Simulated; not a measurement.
# Cu4Si4Sm4, r2SCAN: a self-consistent calculation at fixed positions

Program: an electronic-structure code (development build), plane waves with its own PAW datasets. The cell matches entry 1542216 of the Crystallography Open Database, at 1.049 times its volume per atom.

## Input

Lengths are in Å, energies in eV and positions fractional. Keys for the starting density, mixing and convergence are left out.

```yaml
crystal:
  lattice:
    - [8.50416403, 0.0, 0.0]
    - [-2.12604101, 3.68241479, 0.0]
    - [0.0, 0.0, 7.79192759]
  atoms:
    - { symbol: Cu, position: [0.16665, 0.6667, 0.25], spin: 1.0 }
    - { symbol: Cu, position: [0.66665, 0.6667, 0.25], spin: -1.0 }
    - { symbol: Cu, position: [0.3333, 0.3333, 0.75], spin: 1.0 }
    - { symbol: Cu, position: [0.8333, 0.3333, 0.75], spin: -1.0 }
    - { symbol: Si, position: [0.16665, 0.6667, 0.75], spin: 0.0 }
    - { symbol: Si, position: [0.66665, 0.6667, 0.75], spin: 0.0 }
    - { symbol: Si, position: [0.3333, 0.3333, 0.25], spin: 0.0 }
    - { symbol: Si, position: [0.8333, 0.3333, 0.25], spin: 0.0 }
    - { symbol: Sm, position: [0.0, 0.0, 0.0], spin: 5.0 }
    - { symbol: Sm, position: [0.5, 0.0, 0.0], spin: -5.0 }
    - { symbol: Sm, position: [0.0, 0.0, 0.5], spin: 5.0 }
    - { symbol: Sm, position: [0.5, 0.0, 0.5], spin: -5.0 }
kpoints:
  mp_grid: { grid: [3, 5, 3], shift: [0.0, 0.0, 0.5] }
magnetization:
  spin_polarized: true
scf:
  occupations: { method: fermi_dirac }
hamiltonian:
  pseudopotentials: { kind: paw }
  xc: r2scan
basis:
  ecutwfc: 500
```

## Result

- Free energy: -62120.6885 eV per cell, -5176.7240 eV per atom (its zero depends on the PAW datasets)
- Energy extrapolated to zero smearing: -62120.4755 eV per cell
- Valence electrons: 156
- k-points at the start of the run: 23 (the crystal's symmetry wasn't imposed)
- Spin: collinear
- Total spin moment of the cell: about 0.0 μB

Electrons near each atom are the smooth valence density's integral over a sphere (radii in Å: Cu 1.40, Si 1.40, Sm 1.40). The spheres may overlap, only waves up to 11 Å⁻¹ are summed, and the values aren't ionic charges. The spin moments are the program's own, from other spheres that don't overlap.

| Atom | Electrons | Spin moment, μB |
|---|---|---|
| Cu 1 | 18.66 | 0.01 |
| Cu 2 | 18.66 | -0.01 |
| Cu 3 | 18.66 | -0.01 |
| Cu 4 | 18.66 | 0.01 |
| Si 5 | 3.43 | -0.03 |
| Si 6 | 3.43 | 0.03 |
| Si 7 | 3.43 | 0.03 |
| Si 8 | 3.43 | -0.03 |
| Sm 9 | 13.71 | 5.46 |
| Sm 10 | 13.71 | -5.46 |
| Sm 11 | 13.71 | 5.46 |
| Sm 12 | 13.71 | -5.46 |

Long-wave Fourier components of the smooth valence density, as its integral over the cell times exp(-iG·r), in electrons:

| h k l | d, Å | Re | Im |
|---|---|---|---|
| 0 0 2 | 3.896 | -29.3 | 0.00 |
| 0 1 0 | 3.682 | 6.01 | 0.00 |
| 2 -1 0 | 3.682 | 5.98 | -0.01 |
| 2 0 0 | 3.682 | 5.99 | -0.01 |
| 0 1 1 | 3.329 | 47.8 | 0.00 |
| 0 1 -1 | 3.329 | -47.8 | 0.00 |
| 2 -1 1 | 3.329 | 47.7 | 0.01 |
| 2 -1 -1 | 3.329 | -47.7 | -0.01 |
| 2 0 1 | 3.329 | -47.7 | -0.01 |
| 2 0 -1 | 3.329 | 47.7 | 0.01 |
| 0 1 2 | 2.676 | 59.8 | 0.00 |
| 0 1 -2 | 2.676 | 59.8 | 0.00 |
| 2 -1 2 | 2.676 | 59.8 | 0.01 |
| 2 -1 -2 | 2.676 | 59.8 | 0.01 |

This state isn't known to be the ground state. An open f shell has many self-consistent states, and a run often ends in a higher one.
